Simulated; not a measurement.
# BiAgW2Br6, HSE06: a self-consistent calculation at fixed positions

Program: an electronic-structure code (development build), plane waves with its own PAW datasets. The cell is a known structure type with other elements put in, at an estimated volume. It was generated, and needn't be a real material.

## Input

Lengths are in Å, energies in eV and positions fractional. Keys for the starting density, mixing and convergence are left out.

```yaml
crystal:
  lattice:
    - [0.0, 5.297595, 5.297595]
    - [5.297595, 0.0, 5.297595]
    - [5.297595, 5.297595, 0.0]
  atoms:
    - { symbol: Bi, position: [0.0, 0.0, 0.0] }
    - { symbol: Ag, position: [0.5, 0.5, 0.5] }
    - { symbol: W, position: [0.75, 0.75, 0.75] }
    - { symbol: W, position: [0.25, 0.25, 0.25] }
    - { symbol: Br, position: [0.7522, 0.7522, 0.2478] }
    - { symbol: Br, position: [0.2478, 0.2478, 0.7522] }
    - { symbol: Br, position: [0.2478, 0.7522, 0.7522] }
    - { symbol: Br, position: [0.7522, 0.2478, 0.2478] }
    - { symbol: Br, position: [0.7522, 0.2478, 0.7522] }
    - { symbol: Br, position: [0.2478, 0.7522, 0.2478] }
kpoints:
  mp_grid: { grid: [2, 2, 2], shift: [0, 0, 0] }
magnetization:
  spin_polarized: false
scf:
  occupations: { method: fermi_dirac, width: 0.017 }
hamiltonian:
  pseudopotentials: { kind: paw }
  xc: hse06
basis:
  ecutwfc: 420
```

## Result

The hybrid ran on the mesh above. Its free energy and density were then corrected to a 3×3×3 mesh, by adding the change that a PBE run showed between the two meshes.

- Free energy: -57458.6872 eV per cell, -5745.8687 eV per atom (its zero depends on the PAW datasets)
- Valence electrons: 104
- k-points at the start of the run: 3
- Spin: not polarised

Electrons near each atom are the smooth valence density's integral over a sphere (radii in Å: Bi 1.40, Ag 1.40, W 1.40, Br 1.40). The spheres may overlap, only waves up to 11 Å⁻¹ are summed, and the values aren't ionic charges.

| Atom | Electrons |
|---|---|
| Bi 1 | 12.92 |
| Ag 2 | 18.10 |
| W 3 | 11.67 |
| W 4 | 11.67 |
| Br 5 | 6.15 |
| Br 6 | 6.15 |
| Br 7 | 6.15 |
| Br 8 | 6.15 |
| Br 9 | 6.15 |
| Br 10 | 6.15 |

Long-wave Fourier components of the smooth valence density, as its integral over the cell times exp(-iG·r), in electrons:

| h k l | d, Å | Re | Im |
|---|---|---|---|
| 0 1 0 | 6.117 | -4.16 | 0.00 |
| 1 0 0 | 6.117 | -4.16 | 0.00 |
| 1 1 1 | 6.117 | -4.16 | 0.00 |
| 0 0 1 | 6.117 | -4.16 | 0.00 |
| 0 1 1 | 5.298 | 16.9 | 0.00 |
| 1 0 1 | 5.298 | 16.9 | 0.00 |
| 1 1 0 | 5.298 | 16.9 | 0.00 |
| 1 -1 0 | 3.746 | 33.6 | 0.00 |
| 0 1 -1 | 3.746 | 33.6 | 0.00 |
| 1 0 -1 | 3.746 | 33.6 | 0.00 |
| 1 1 2 | 3.746 | 33.6 | 0.00 |
| 1 2 1 | 3.746 | 33.6 | 0.00 |
| 2 1 1 | 3.746 | 33.6 | 0.00 |
| 0 2 1 | 3.195 | -4.98 | 0.00 |

This state isn't known to be the ground state.
